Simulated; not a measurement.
# Se3Y3, a composed functional: a self-consistent calculation at fixed positions

Program: an electronic-structure code (development build), plane waves with its own PAW datasets. The cell is a slab in vacuum. It was generated, and needn't be a real material.

## Input

Lengths are in Å, energies in eV and positions fractional. Keys for the starting density, mixing and convergence are left out.

```yaml
crystal:
  lattice:
    - [4.058858, 0.0, 0.0]
    - [2.033375, 3.451043, 0.0]
    - [0.0, 0.0, 25.02535104]
  atoms:
    - { symbol: Se, position: [0.699848, 0.739192, 0.40718141] }
    - { symbol: Se, position: [0.041699, 0.189527, 0.54009443] }
    - { symbol: Se, position: [0.413975, 0.493359, 0.66034443] }
    - { symbol: "Y", position: [0.083749, 0.069943, 0.33965558] }
    - { symbol: "Y", position: [0.422309, 0.474129, 0.46996358] }
    - { symbol: "Y", position: [0.760678, 0.812993, 0.61614395] }
kpoints:
  mp_grid: { grid: [5, 5, 1], shift: [0.0, 0.5, 0.0] }
magnetization:
  spin_polarized: false
scf:
  occupations: { method: cold, width: 0.0754 }
  lower_state_search: "off"
hamiltonian:
  pseudopotentials: { kind: paw }
  xc: { exchange: { rpw86: 0.2, slater: 0.8 }, correlation: pbesol }
efield:
  axis: 3
  dipole_correction: true
basis:
  ecutwfc: 420
```

## Result

- Free energy: -27395.4667 eV per cell, -4565.9111 eV per atom (its zero depends on the PAW datasets)
- Energy extrapolated to zero smearing: -27395.4659 eV per cell
- Valence electrons: 81
- k-points at the start of the run: 13
- Spin: not polarised

Electrons near each atom are the smooth valence density's integral over a sphere (radii in Å: Se 1.40, Y 1.40). The spheres may overlap, only waves up to 11 Å⁻¹ are summed, and the values aren't ionic charges.

| Atom | Electrons |
|---|---|
| Se 1 | 15.27 |
| Se 2 | 15.13 |
| Se 3 | 15.26 |
| Y 4 | 8.80 |
| Y 5 | 9.02 |
| Y 6 | 9.08 |

Long-wave Fourier components of the smooth valence density, as its integral over the cell times exp(-iG·r), in electrons:

| h k l | d, Å | Re | Im |
|---|---|---|---|
| 0 0 1 | 25.025 | -61.7 | 4.68 |
| 0 0 2 | 12.513 | 19.4 | -4.38 |
| 0 0 3 | 8.342 | 13.8 | -1.22 |
| 0 0 4 | 6.256 | -19.3 | 6.77 |
| 0 0 5 | 5.005 | 4.65 | -5.80 |
| 0 0 6 | 4.171 | 8.84 | -2.90 |
| 0 0 7 | 3.575 | -7.91 | 13.7 |
| 1 1 0 | 3.501 | 3.26 | -8.19 |
| 1 0 0 | 3.497 | -2.33 | 2.24 |
| 1 1 1 | 3.467 | -10.3 | 16.1 |
| 1 1 -1 | 3.467 | 10.1 | 1.19 |
| 1 0 1 | 3.463 | 4.72 | -9.96 |
| 1 0 -1 | 3.463 | -5.40 | 3.50 |
| 0 1 0 | 3.451 | -6.66 | 2.33 |

This state isn't known to be the ground state.
